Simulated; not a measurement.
# Li3PrBi2, r2SCAN: a self-consistent calculation at fixed positions

Program: an electronic-structure code (development build), plane waves with its own PAW datasets. The cell is strained, with displaced atoms. It was generated, and needn't be a real material.

## Input

Lengths are in Å, energies in eV and positions fractional. Keys for the starting density, mixing and convergence are left out.

```yaml
crystal:
  lattice:
    - [2.394983, 4.119085, 0.000292]
    - [-2.194695, 4.003449, -0.10278]
    - [0.164197, -0.094262, 7.45189]
  atoms:
    - { symbol: Li, position: [0.355939, 0.220872, 0.585673] }
    - { symbol: Li, position: [0.574001, 0.652843, 0.353461] }
    - { symbol: Li, position: [0.983551, 0.004478, 0.491505] }
    - { symbol: Pr, position: [0.932436, 0.009614, 0.017768] }
    - { symbol: Bi, position: [0.330782, 0.3375, 0.216799] }
    - { symbol: Bi, position: [0.706172, 0.607398, 0.75712] }
kpoints:
  mp_grid: { grid: [5, 5, 3], shift: [0.5, 0.5, 0.5] }
magnetization:
  spin_polarized: false
scf:
  occupations: { method: fermi_dirac, width: 0.1029 }
  lower_state_search: standard
hamiltonian:
  pseudopotentials: { kind: paw }
  xc: r2scan
basis:
  ecutwfc: 500
```

## Result

- Free energy: -32388.4373 eV per cell, -5398.0729 eV per atom (its zero depends on the PAW datasets)
- Energy extrapolated to zero smearing: -32388.2507 eV per cell
- Valence electrons: 52
- k-points at the start of the run: 38
- Spin: not polarised

Electrons near each atom are the smooth valence density's integral over a sphere (radii in Å: Li 1.40, Pr 1.40, Bi 1.40). The spheres may overlap, only waves up to 11 Å⁻¹ are summed, and the values aren't ionic charges.

| Atom | Electrons |
|---|---|
| Li 1 | 2.70 |
| Li 2 | 2.83 |
| Li 3 | 2.53 |
| Pr 4 | 10.47 |
| Bi 5 | 13.18 |
| Bi 6 | 13.03 |

Long-wave Fourier components of the smooth valence density, as its integral over the cell times exp(-iG·r), in electrons:

| h k l | d, Å | Re | Im |
|---|---|---|---|
| 0 0 1 | 7.444 | 7.78 | -1.81 |
| 1 0 0 | 4.079 | -1.92 | 3.70 |
| 1 1 0 | 4.056 | -1.31 | 1.31 |
| 0 1 0 | 3.906 | -4.41 | -3.18 |
| 0 0 2 | 3.722 | -9.22 | -4.32 |
| 1 0 1 | 3.619 | -9.99 | 4.12 |
| 1 1 -1 | 3.603 | -10.3 | 5.21 |
| 1 0 -1 | 3.537 | 20.5 | 0.22 |
| 0 1 -1 | 3.535 | 15.2 | 1.20 |
| 1 1 1 | 3.522 | 19.4 | 2.87 |
| 0 1 1 | 3.387 | -7.23 | -3.17 |
| 1 0 2 | 2.787 | 6.52 | 0.07 |
| 1 1 -2 | 2.780 | 5.53 | 1.62 |
| 0 1 -2 | 2.767 | 21.8 | 0.81 |

This state isn't known to be the ground state.
